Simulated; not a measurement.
# N2Ge2Ca6, a composed functional: a self-consistent calculation at fixed positions

Program: an electronic-structure code (development build), plane waves with its own PAW datasets. The cell is strained, with displaced atoms. It was generated, and needn't be a real material.

## Input

Lengths are in Å, energies in eV and positions fractional. Keys for the starting density, mixing and convergence are left out.

```yaml
crystal:
  lattice:
    - [4.741461, -0.03961, -4.721313]
    - [-0.019481, 4.805708, 0.02013]
    - [4.811612, 0.000649, 4.791464]
  atoms:
    - { symbol: "N", position: [0.997326, 0.521611, 0.503579] }
    - { symbol: "N", position: [0.505104, 0.52008, 0.004371] }
    - { symbol: Ge, position: [0.997279, 0.987416, 0.985997] }
    - { symbol: Ge, position: [0.51169, 0.979219, 0.502612] }
    - { symbol: Ca, position: [0.248211, 0.517425, 0.749669] }
    - { symbol: Ca, position: [0.752591, 0.502055, 0.245337] }
    - { symbol: Ca, position: [0.002358, 0.988801, 0.499566] }
    - { symbol: Ca, position: [0.500929, 0.99838, 0.987513] }
    - { symbol: Ca, position: [0.265121, 0.496447, 0.246363] }
    - { symbol: Ca, position: [0.759128, 0.507525, 0.755725] }
kpoints:
  mp_grid: { grid: [3, 4, 3], shift: [0.5, 0.0, 0.0] }
magnetization:
  spin_polarized: false
scf:
  occupations: { method: fermi_dirac, width: 0.0142 }
  lower_state_search: "off"
hamiltonian:
  pseudopotentials: { kind: paw }
  xc: { exchange: r2scan, correlation: pbesol }
basis:
  ecutwfc: 500
```

## Result

- Free energy: -20347.8133 eV per cell, -2034.7813 eV per atom (its zero depends on the PAW datasets)
- Energy extrapolated to zero smearing: -20347.8124 eV per cell
- Valence electrons: 98
- k-points at the start of the run: 19
- Spin: not polarised

Electrons near each atom are the smooth valence density's integral over a sphere (radii in Å: N 1.02, Ge 1.40, Ca 1.40). The spheres may overlap, only waves up to 11 Å⁻¹ are summed, and the values aren't ionic charges.

| Atom | Electrons |
|---|---|
| N 1 | 4.85 |
| N 2 | 4.88 |
| Ge 3 | 12.85 |
| Ge 4 | 12.84 |
| Ca 5 | 8.54 |
| Ca 6 | 8.53 |
| Ca 7 | 8.56 |
| Ca 8 | 8.54 |
| Ca 9 | 8.52 |
| Ca 10 | 8.57 |

Long-wave Fourier components of the smooth valence density, as its integral over the cell times exp(-iG·r), in electrons:

| h k l | d, Å | Re | Im |
|---|---|---|---|
| 0 0 1 | 6.790 | 0.67 | 2.00 |
| 1 0 0 | 6.691 | -0.04 | 1.38 |
| 0 1 0 | 4.806 | -0.40 | 5.50 |
| 1 0 1 | 4.776 | -0.39 | 1.49 |
| 1 0 -1 | 4.756 | -0.41 | -1.72 |
| 1 -1 0 | 3.925 | 0.10 | 0.74 |
| 0 1 1 | 3.923 | -1.82 | 0.72 |
| 0 1 -1 | 3.922 | 0.68 | -2.76 |
| 1 1 0 | 3.881 | 0.20 | 0.58 |
| 1 -1 1 | 3.401 | 16.3 | -2.87 |
| 0 0 2 | 3.395 | 16.3 | 1.85 |
| 1 -1 -1 | 3.395 | 16.2 | 0.05 |
| 1 1 1 | 3.374 | 16.1 | -0.42 |
| 1 1 -1 | 3.366 | 16.4 | 0.11 |

This state isn't known to be the ground state.
